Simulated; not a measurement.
# S4Tl3Ta, r2SCAN: a self-consistent calculation at fixed positions

Program: an electronic-structure code (development build), plane waves with its own PAW datasets. The cell is strained, with displaced atoms. It was generated, and needn't be a real material.

## Input

Lengths are in Å, energies in eV and positions fractional. Keys for the starting density, mixing and convergence are left out.

```yaml
crystal:
  lattice:
    - [-3.636289, 3.892975, 3.771399]
    - [3.914186, -3.828613, 3.984934]
    - [3.638269, 3.830593, -3.707038]
  atoms:
    - { symbol: S, position: [0.351627, 0.353135, 0.359258] }
    - { symbol: S, position: [0.647227, 0.995704, 0.014593] }
    - { symbol: S, position: [0.007629, 0.006559, 0.668655] }
    - { symbol: S, position: [0.960297, 0.616754, 0.943324] }
    - { symbol: Tl, position: [0.990567, 0.501623, 0.505049] }
    - { symbol: Tl, position: [0.501044, 0.012737, 0.506257] }
    - { symbol: Tl, position: [0.500628, 0.499761, 0.982699] }
    - { symbol: Ta, position: [0.999209, 0.000669, 0.017323] }
kpoints:
  mp_grid: { grid: [3, 3, 4], shift: [0.0, 0.5, 0.0] }
magnetization:
  spin_polarized: false
scf:
  occupations: { method: fermi_dirac }
  lower_state_search: "off"
hamiltonian:
  pseudopotentials: { kind: paw }
  xc: r2scan
basis:
  ecutwfc: 500
```

## Result

- Free energy: -47949.4035 eV per cell, -5993.6754 eV per atom (its zero depends on the PAW datasets)
- Energy extrapolated to zero smearing: -47949.4035 eV per cell
- Valence electrons: 76
- k-points at the start of the run: 19
- Spin: not polarised

Electrons near each atom are the smooth valence density's integral over a sphere (radii in Å: S 1.32, Tl 1.40, Ta 1.40). The spheres may overlap, only waves up to 11 Å⁻¹ are summed, and the values aren't ionic charges.

| Atom | Electrons |
|---|---|
| S 1 | 5.30 |
| S 2 | 5.37 |
| S 3 | 5.36 |
| S 4 | 5.34 |
| Tl 5 | 11.20 |
| Tl 6 | 11.14 |
| Tl 7 | 11.16 |
| Ta 8 | 11.29 |

Long-wave Fourier components of the smooth valence density, as the integral over the cell of the density times exp(-iG·r), in electrons:

| h k l | d, Å | Re | Im |
|---|---|---|---|
| 0 1 0 | 5.607 | 2.81 | -1.47 |
| 1 0 0 | 5.513 | 3.45 | 1.70 |
| 0 1 -1 | 5.422 | 4.61 | 3.65 |
| 1 -1 0 | 5.395 | 3.94 | -1.49 |
| 0 0 1 | 5.393 | 3.49 | 2.43 |
| 1 0 -1 | 5.214 | 3.48 | 0.91 |
| 1 1 -1 | 3.870 | 24.8 | -0.44 |
| 1 -1 1 | 3.861 | 27.2 | 0.74 |
| 1 -1 -1 | 3.769 | 23.9 | 1.98 |
| 1 1 0 | 3.243 | -2.92 | 6.74 |
| 0 2 -1 | 3.207 | -1.64 | -6.63 |
| 1 0 1 | 3.198 | -1.63 | 7.66 |
| 0 1 1 | 3.188 | -2.29 | 5.44 |
| 1 -2 0 | 3.171 | -1.33 | 7.39 |

This state isn't known to be the ground state.
